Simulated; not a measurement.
# SnPd, r2SCAN with spin-orbit coupling: a self-consistent calculation at fixed positions

Program: an electronic-structure code (development build), plane waves with its own PAW datasets. The cell is a known structure type with other elements put in, at an estimated volume. It was generated, and needn't be a real material.

## Input

Lengths are in Å, energies in eV and positions fractional. Keys for the starting density, mixing and convergence are left out.

```yaml
crystal:
  lattice:
    - [0.0, 2.775582, 2.775582]
    - [2.775582, 0.0, 2.775582]
    - [2.775582, 2.775582, 0.0]
  atoms:
    - { symbol: Sn, position: [0.0, 0.0, 0.0] }
    - { symbol: Pd, position: [0.5, 0.5, 0.5], spin: 1, spin_axis: [0.40972, 0.68472, -0.60273] }
kpoints:
  mp_grid: { grid: [6, 6, 6], shift: [0.0, 0.0, 0.0] }
magnetization:
  noncollinear: true
  spin_orbit: true
scf:
  occupations: { method: fermi_dirac, width: 0.0137 }
hamiltonian:
  pseudopotentials: { kind: paw_fr }
  xc: r2scan
basis:
  ecutwfc: 500
```

## Result

- Free energy: -13007.3323 eV per cell, -6503.6662 eV per atom (its zero depends on the PAW datasets)
- Energy extrapolated to zero smearing: -13007.3315 eV per cell
- Valence electrons: 32
- k-points at the start of the run: 112
- Spin: spinor wavefunctions, with every site's spin moment under 0.01 μB

Electrons near each atom are the smooth valence density's integral over a sphere (radii in Å: Sn 1.40, Pd 1.40). The spheres may overlap, only waves up to 11 Å⁻¹ are summed, and the values aren't ionic charges.

| Atom | Electrons |
|---|---|
| Sn 1 | 12.23 |
| Pd 2 | 17.35 |

Long-wave Fourier components of the smooth valence density, as its integral over the cell times exp(-iG·r), in electrons:

| h k l | d, Å | Re | Im |
|---|---|---|---|
| 1 1 1 | 3.205 | -3.70 | 0.00 |
| 0 0 1 | 3.205 | -3.70 | 0.00 |
| 0 1 0 | 3.205 | -3.70 | 0.00 |
| 1 0 0 | 3.205 | -3.70 | 0.00 |
| 0 1 1 | 2.776 | 18.5 | 0.00 |
| 1 0 1 | 2.776 | 18.5 | 0.00 |
| 1 1 0 | 2.776 | 18.5 | 0.00 |
| 0 1 -1 | 1.963 | 12.3 | 0.00 |
| 1 0 -1 | 1.963 | 12.3 | 0.00 |
| 1 1 2 | 1.963 | 12.3 | 0.00 |
| 1 2 1 | 1.963 | 12.3 | 0.00 |
| 1 -1 0 | 1.963 | 12.3 | 0.00 |
| 2 1 1 | 1.963 | 12.3 | 0.00 |
| 0 2 1 | 1.674 | -1.39 | 0.00 |

This state isn't known to be the ground state.
